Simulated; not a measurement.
# Pd8Ta4, PBE: a self-consistent calculation at fixed positions

Program: an electronic-structure code (development build), plane waves with its own PAW datasets. The cell is disordered. It was generated, and needn't be a real material.

## Input

Lengths are in Å, energies in eV and positions fractional. Keys for the starting density, mixing and convergence are left out.

```yaml
crystal:
  lattice:
    - [5.70556, -0.502001, 1.368382]
    - [0.36465, 5.41649, 1.196346]
    - [0.113717, -0.425242, 6.258252]
  atoms:
    - { symbol: Pd, position: [0.534199, 0.192266, 0.708186] }
    - { symbol: Pd, position: [0.234457, 0.217475, 0.497123] }
    - { symbol: Pd, position: [0.781449, 0.530525, 0.491784] }
    - { symbol: Pd, position: [0.183247, 0.434527, 0.82298] }
    - { symbol: Pd, position: [0.619191, 0.764963, 0.214347] }
    - { symbol: Pd, position: [0.221455, 0.069634, 0.077621] }
    - { symbol: Pd, position: [0.860251, 0.128874, 0.387757] }
    - { symbol: Pd, position: [0.431544, 0.836483, 0.578937] }
    - { symbol: Ta, position: [0.571889, 0.571549, 0.890676] }
    - { symbol: Ta, position: [0.98088, 0.829876, 0.695022] }
    - { symbol: Ta, position: [0.814112, 0.159978, 0.98503] }
    - { symbol: Ta, position: [0.184608, 0.607026, 0.226008] }
kpoints:
  mp_grid: { grid: [3, 4, 3], shift: [0.0, 0.5, 0.0] }
magnetization:
  spin_polarized: false
scf:
  occupations: { method: fermi_dirac }
  lower_state_search: "off"
hamiltonian:
  pseudopotentials: { kind: paw }
  xc: pbe
basis:
  ecutwfc: 420
```

## Result

- Free energy: -95505.6404 eV per cell, -7958.8034 eV per atom (its zero depends on the PAW datasets)
- Energy extrapolated to zero smearing: -95505.4843 eV per cell
- Valence electrons: 196
- k-points at the start of the run: 18
- Spin: not polarised

Electrons near each atom are the smooth valence density's integral over a sphere (radii in Å: Pd 1.40, Ta 1.40). The spheres may overlap, only waves up to 11 Å⁻¹ are summed, and the values aren't ionic charges.

| Atom | Electrons |
|---|---|
| Pd 1 | 18.01 |
| Pd 2 | 17.70 |
| Pd 3 | 17.89 |
| Pd 4 | 17.87 |
| Pd 5 | 17.72 |
| Pd 6 | 17.56 |
| Pd 7 | 17.73 |
| Pd 8 | 17.86 |
| Ta 9 | 11.59 |
| Ta 10 | 11.33 |
| Ta 11 | 11.32 |
| Ta 12 | 11.14 |

Long-wave Fourier components of the smooth valence density, as the integral over the cell of the density times exp(-iG·r), in electrons:

| h k l | d, Å | Re | Im |
|---|---|---|---|
| 0 0 1 | 6.000 | -20.6 | 10.2 |
| 1 0 0 | 5.694 | -8.11 | -4.60 |
| 0 1 0 | 5.496 | 6.69 | -10.9 |
| 1 0 1 | 4.779 | 10.9 | -22.3 |
| 0 1 1 | 4.387 | 10.6 | -9.46 |
| 1 -1 0 | 3.970 | 10.7 | 12.2 |
| 1 1 0 | 3.938 | -13.2 | -18.6 |
| 1 1 1 | 3.821 | -13.9 | 5.99 |
| 0 1 -1 | 3.785 | -14.2 | 10.8 |
| 1 0 -1 | 3.689 | -8.21 | 0.93 |
| 1 -1 1 | 3.424 | 23.6 | 1.22 |
| 1 -1 -1 | 3.208 | -8.97 | 15.0 |
| 0 0 2 | 3.000 | 6.81 | -6.30 |
| 1 0 2 | 2.985 | -6.66 | 18.4 |

This state isn't known to be the ground state.
